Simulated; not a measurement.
# CoMn, r2SCAN: a self-consistent calculation at fixed positions

Program: an electronic-structure code (development build), plane waves with its own PAW datasets. The cell is a known structure type with other elements put in, at an estimated volume. It was generated, and needn't be a real material.

## Input

Lengths are in Å, energies in eV and positions fractional. Keys for the starting density, mixing and convergence are left out.

```yaml
crystal:
  lattice:
    - [3.003114, 0.0, 0.0]
    - [0.0, 3.003114, 0.0]
    - [0.0, 0.0, 3.003114]
  atoms:
    - { symbol: Co, position: [0.5, 0.5, 0.5] }
    - { symbol: Mn, position: [0.0, 0.0, 0.0] }
kpoints:
  mp_grid: { grid: [6, 6, 6], shift: [0.0, 0.0, 0.0] }
magnetization:
  spin_polarized: false
scf:
  occupations: { method: fermi_dirac }
  lower_state_search: "off"
hamiltonian:
  pseudopotentials: { kind: paw }
  xc: r2scan
basis:
  ecutwfc: 500
```

## Result

- Free energy: -9033.0453 eV per cell, -4516.5226 eV per atom (its zero depends on the PAW datasets)
- Energy extrapolated to zero smearing: -9032.9287 eV per cell
- Valence electrons: 32
- k-points at the start of the run: 20
- Spin: not polarised

Electrons near each atom are the smooth valence density's integral over a sphere (radii in Å: Co 1.39, Mn 1.40). The spheres may overlap, only waves up to 11 Å⁻¹ are summed, and the values aren't ionic charges.

| Atom | Electrons |
|---|---|
| Co 1 | 16.60 |
| Mn 2 | 14.45 |

Long-wave Fourier components of the smooth valence density, as its integral over the cell times exp(-iG·r), in electrons:

| h k l | d, Å | Re | Im |
|---|---|---|---|
| 0 0 1 | 3.003 | -2.23 | 0.00 |
| 0 1 0 | 3.003 | -2.23 | 0.00 |
| 1 0 0 | 3.003 | -2.23 | 0.00 |
| 0 1 1 | 2.123 | 17.9 | 0.00 |
| 0 1 -1 | 2.123 | 17.9 | 0.00 |
| 1 0 1 | 2.123 | 17.9 | 0.00 |
| 1 0 -1 | 2.123 | 17.9 | 0.00 |
| 1 1 0 | 2.123 | 17.9 | 0.00 |
| 1 -1 0 | 2.123 | 17.9 | 0.00 |
| 1 1 1 | 1.734 | -1.97 | 0.00 |
| 1 1 -1 | 1.734 | -1.97 | 0.00 |
| 1 -1 1 | 1.734 | -1.97 | 0.00 |
| 1 -1 -1 | 1.734 | -1.97 | 0.00 |
| 0 0 2 | 1.502 | 12.3 | 0.00 |

This state isn't known to be the ground state.
